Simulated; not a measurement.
# V2As2, a composed functional: a self-consistent calculation at fixed positions

Program: an electronic-structure code (development build), plane waves with its own PAW datasets. The cell is a known structure type with other elements put in, at an estimated volume. It was generated, and needn't be a real material.

## Input

Lengths are in Å, energies in eV and positions fractional. Keys for the starting density, mixing and convergence are left out.

```yaml
crystal:
  lattice:
    - [1.628725, 2.821033, 0.0]
    - [-1.628725, 2.821033, 0.0]
    - [0.0, 0.0, 6.371489]
  atoms:
    - { symbol: V, position: [0.0, 0.0, 0.0] }
    - { symbol: V, position: [0.0, 0.0, 0.5] }
    - { symbol: As, position: [0.3333, 0.3334, 0.25] }
    - { symbol: As, position: [0.6666, 0.6667, 0.75] }
kpoints:
  mp_grid: { grid: [6, 6, 3], shift: [0.0, 0.0, 0.0] }
magnetization:
  spin_polarized: false
scf:
  occupations: { method: gaussian, width: 0.1602 }
  lower_state_search: "off"
hamiltonian:
  pseudopotentials: { kind: paw }
  xc: { exchange: r2scan, correlation: pbe }
basis:
  ecutwfc: 500
```

## Result

- Free energy: -15563.7680 eV per cell, -3890.9420 eV per atom (its zero depends on the PAW datasets)
- Energy extrapolated to zero smearing: -15563.7443 eV per cell
- Valence electrons: 56
- k-points at the start of the run: 26
- Spin: not polarised

Electrons near each atom are the smooth valence density's integral over a sphere (radii in Å: V 1.40, As 1.40). The spheres may overlap, only waves up to 11 Å⁻¹ are summed, and the values aren't ionic charges.

| Atom | Electrons |
|---|---|
| V 1 | 12.48 |
| V 2 | 12.48 |
| As 3 | 14.63 |
| As 4 | 14.63 |

Long-wave Fourier components of the smooth valence density, as the integral over the cell of the density times exp(-iG·r), in electrons:

| h k l | d, Å | Re | Im |
|---|---|---|---|
| 0 0 2 | 3.186 | -3.61 | 0.00 |
| 0 1 0 | 2.821 | 6.24 | 0.00 |
| 1 0 0 | 2.821 | 6.24 | 0.00 |
| 1 1 0 | 2.821 | 6.25 | 0.00 |
| 0 1 1 | 2.579 | -15.6 | 0.00 |
| 0 1 -1 | 2.579 | 15.6 | 0.00 |
| 1 0 1 | 2.579 | -15.6 | 0.00 |
| 1 0 -1 | 2.579 | 15.6 | 0.00 |
| 1 1 1 | 2.579 | 15.6 | 0.00 |
| 1 1 -1 | 2.579 | -15.6 | 0.00 |
| 0 1 2 | 2.112 | 19.6 | 0.00 |
| 0 1 -2 | 2.112 | 19.6 | 0.00 |
| 1 0 2 | 2.112 | 19.6 | 0.00 |
| 1 0 -2 | 2.112 | 19.6 | 0.00 |

This state isn't known to be the ground state.
